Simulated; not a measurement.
# GdBr2O, a composed functional: a self-consistent calculation at fixed positions

Program: an electronic-structure code (development build), plane waves with its own PAW datasets. The system is an isolated atom, molecule or cluster in a periodic box.

## Input

Lengths are in Å, energies in eV and positions fractional. Keys for the starting density, mixing and convergence are left out.

```yaml
crystal:
  lattice:
    - [11.348753, 0.0, 0.0]
    - [0.0, 12.641429, 0.0]
    - [0.0, 0.0, 12.255004]
  atoms:
    - { symbol: Gd, position: [0.59358442, 0.491343494, 0.478712741] }
    - { symbol: Br, position: [0.623233905, 0.661760934, 0.651095571] }
    - { symbol: Br, position: [0.376766095, 0.549963546, 0.348904429] }
    - { symbol: O, position: [0.550682033, 0.338239066, 0.572951231] }
kpoints:
  mp_grid: { grid: [1, 1, 1], shift: [0.0, 0.0, 0.0] }
magnetization:
  spin_polarized: false
scf:
  occupations: { method: gaussian, width: 0.0502 }
  lower_state_search: "off"
hamiltonian:
  pseudopotentials: { kind: paw }
  xc: { exchange: { rpbe: 0.47, slater: 0.53 }, correlation: pbe }
basis:
  ecutwfc: 420
```

## Result

- Free energy: -15173.4228 eV per cell, -3793.3557 eV per atom (its zero depends on the PAW datasets)
- Energy extrapolated to zero smearing: -15173.3382 eV per cell
- Valence electrons: 38
- k-points at the start of the run: 1
- Spin: not polarised

Electrons near each atom are the smooth valence density's integral over a sphere (radii in Å: Gd 1.40, Br 1.40, O 0.95). The spheres may overlap, only waves up to 11 Å⁻¹ are summed, and the values aren't ionic charges.

| Atom | Electrons |
|---|---|
| Gd 1 | 15.66 |
| Br 2 | 5.93 |
| Br 3 | 5.94 |
| O 4 | 5.28 |

Long-wave Fourier components of the smooth valence density, as its integral over the cell times exp(-iG·r), in electrons:

| h k l | d, Å | Re | Im |
|---|---|---|---|
| 0 1 0 | 12.641 | -29.9 | 1.81 |
| 0 0 1 | 12.255 | -29.9 | 0.65 |
| 1 0 0 | 11.349 | -29.4 | 10.9 |
| 0 1 1 | 8.799 | 23.6 | 3.92 |
| 0 1 -1 | 8.799 | 24.9 | -1.80 |
| 1 1 0 | 8.445 | 22.7 | -7.51 |
| 1 -1 0 | 8.445 | 23.5 | -8.06 |
| 1 0 1 | 8.327 | 16.6 | -11.1 |
| 1 0 -1 | 8.327 | 30.8 | -9.57 |
| 1 1 1 | 6.954 | -15.3 | 0.92 |
| 1 1 -1 | 6.954 | -24.0 | 11.4 |
| 1 -1 1 | 6.954 | -14.0 | 11.6 |
| 1 -1 -1 | 6.954 | -23.3 | 8.77 |
| 0 2 0 | 6.321 | 14.5 | -1.93 |

This state isn't known to be the ground state.
